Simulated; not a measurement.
# CsSr2NiO5, r2SCAN: a self-consistent calculation at fixed positions

Program: an electronic-structure code (development build), plane waves with its own PAW datasets. The cell is disordered. It was generated, and needn't be a real material.

## Input

Lengths are in Å, energies in eV and positions fractional. Keys for the starting density, mixing and convergence are left out.

```yaml
crystal:
  lattice:
    - [5.781189, 0.351375, 0.123403]
    - [-0.115821, 5.316527, -0.051623]
    - [2.032974, -0.595882, 4.977788]
  atoms:
    - { symbol: Cs, position: [0.887539, 0.732491, 0.848782] }
    - { symbol: Sr, position: [0.818905, 0.174414, 0.4505] }
    - { symbol: Sr, position: [0.329231, 0.436804, 0.035821] }
    - { symbol: Ni, position: [0.325895, 0.317837, 0.521605] }
    - { symbol: O, position: [0.557756, 0.610378, 0.609034] }
    - { symbol: O, position: [0.94356, 0.237832, 0.965801] }
    - { symbol: O, position: [0.383959, 0.760399, 0.369316] }
    - { symbol: O, position: [0.866035, 0.606165, 0.339359] }
    - { symbol: O, position: [0.439896, 0.024398, 0.135158] }
kpoints:
  mp_grid: { grid: [4, 4, 4], shift: [0.0, 0.0, 0.5] }
magnetization:
  spin_polarized: false
scf:
  occupations: { method: fermi_dirac }
  lower_state_search: "off"
hamiltonian:
  pseudopotentials: { kind: paw }
  xc: r2scan
basis:
  ecutwfc: 500
```

## Result

- Free energy: -21476.7249 eV per cell, -2386.3028 eV per atom (its zero depends on the PAW datasets)
- Energy extrapolated to zero smearing: -21476.6112 eV per cell
- Valence electrons: 77
- k-points at the start of the run: 32
- Spin: not polarised

Electrons near each atom are the smooth valence density's integral over a sphere (radii in Å: Cs 1.40, Sr 1.40, Ni 1.38, O 0.95). The spheres may overlap, only waves up to 11 Å⁻¹ are summed, and the values aren't ionic charges.

| Atom | Electrons |
|---|---|
| Cs 1 | 6.79 |
| Sr 2 | 8.07 |
| Sr 3 | 8.16 |
| Ni 4 | 17.22 |
| O 5 | 5.44 |
| O 6 | 5.51 |
| O 7 | 5.35 |
| O 8 | 5.46 |
| O 9 | 5.43 |

Long-wave Fourier components of the smooth valence density, as its integral over the cell times exp(-iG·r), in electrons:

| h k l | d, Å | Re | Im |
|---|---|---|---|
| 1 0 0 | 5.315 | -8.61 | -7.96 |
| 0 1 0 | 5.250 | -13.1 | -12.0 |
| 0 0 1 | 4.926 | -14.0 | -4.97 |
| 1 0 1 | 4.646 | 7.39 | 7.64 |
| 1 1 0 | 3.929 | -8.33 | 6.05 |
| 0 1 -1 | 3.906 | 5.72 | 9.56 |
| 1 -1 1 | 3.591 | -11.2 | 12.8 |
| 1 -1 0 | 3.567 | 13.0 | 6.15 |
| 1 1 1 | 3.378 | -2.67 | -1.66 |
| 0 1 1 | 3.344 | 8.12 | 1.53 |
| 1 0 -1 | 3.059 | 10.3 | 2.37 |
| 2 0 1 | 2.860 | 19.2 | -5.80 |
| 1 1 -1 | 2.836 | 3.49 | -6.85 |
| 1 0 2 | 2.676 | -13.0 | 2.54 |

This state isn't known to be the ground state.
